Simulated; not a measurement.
# Cu4O2, PBE: a self-consistent calculation at fixed positions

Program: an electronic-structure code (development build), plane waves with its own PAW datasets. The cell is strained, with displaced atoms. It was generated, and needn't be a real material.

## Input

Lengths are in Å, energies in eV and positions fractional. Keys for the starting density, mixing and convergence are left out.

```yaml
crystal:
  lattice:
    - [4.157527, 0.000643, 0.003812]
    - [0.000643, 4.162347, 0.002785]
    - [0.003812, 0.002785, 4.155321]
  atoms:
    - { symbol: Cu, position: [0.250431, 0.273642, 0.254752] }
    - { symbol: Cu, position: [0.75461, 0.734103, 0.20958] }
    - { symbol: Cu, position: [0.261668, 0.762468, 0.739094] }
    - { symbol: Cu, position: [0.761006, 0.260477, 0.736009] }
    - { symbol: O, position: [0.027896, 0.009031, 0.956129] }
    - { symbol: O, position: [0.488377, 0.499015, 0.513459] }
kpoints:
  mp_grid: { grid: [4, 4, 4], shift: [0.0, 0.5, 0.0] }
magnetization:
  spin_polarized: false
scf:
  occupations: { method: fermi_dirac }
  lower_state_search: "off"
hamiltonian:
  pseudopotentials: { kind: paw }
  xc: pbe
basis:
  ecutwfc: 420
```

## Result

- Free energy: -27632.1591 eV per cell, -4605.3599 eV per atom (its zero depends on the PAW datasets)
- Energy extrapolated to zero smearing: -27632.1580 eV per cell
- Valence electrons: 88
- k-points at the start of the run: 32
- Spin: not polarised

Electrons near each atom are the smooth valence density's integral over a sphere (radii in Å: Cu 1.40, O 0.95). The spheres may overlap, only waves up to 11 Å⁻¹ are summed, and the values aren't ionic charges.

| Atom | Electrons |
|---|---|
| Cu 1 | 19.23 |
| Cu 2 | 18.74 |
| Cu 3 | 19.89 |
| Cu 4 | 19.42 |
| O 5 | 5.86 |
| O 6 | 5.90 |

Long-wave Fourier components of the smooth valence density, as its integral over the cell times exp(-iG·r), in electrons:

| h k l | d, Å | Re | Im |
|---|---|---|---|
| 0 1 0 | 4.162 | -3.86 | -0.24 |
| 1 0 0 | 4.157 | 0.30 | -1.26 |
| 0 0 1 | 4.155 | 0.90 | 2.25 |
| 0 1 1 | 2.943 | 7.86 | 8.64 |
| 1 1 0 | 2.942 | 8.38 | -3.63 |
| 1 0 1 | 2.942 | 8.26 | 3.73 |
| 1 -1 0 | 2.941 | 8.34 | -0.01 |
| 0 1 -1 | 2.939 | 8.44 | -0.41 |
| 1 0 -1 | 2.936 | 8.67 | 3.01 |
| 1 1 1 | 2.404 | -0.09 | 51.0 |
| 1 -1 1 | 2.401 | 5.10 | -50.8 |
| 1 -1 -1 | 2.400 | 4.33 | 48.5 |
| 1 1 -1 | 2.399 | -10.0 | -53.2 |
| 0 2 0 | 2.081 | -39.7 | 4.16 |

This state isn't known to be the ground state.
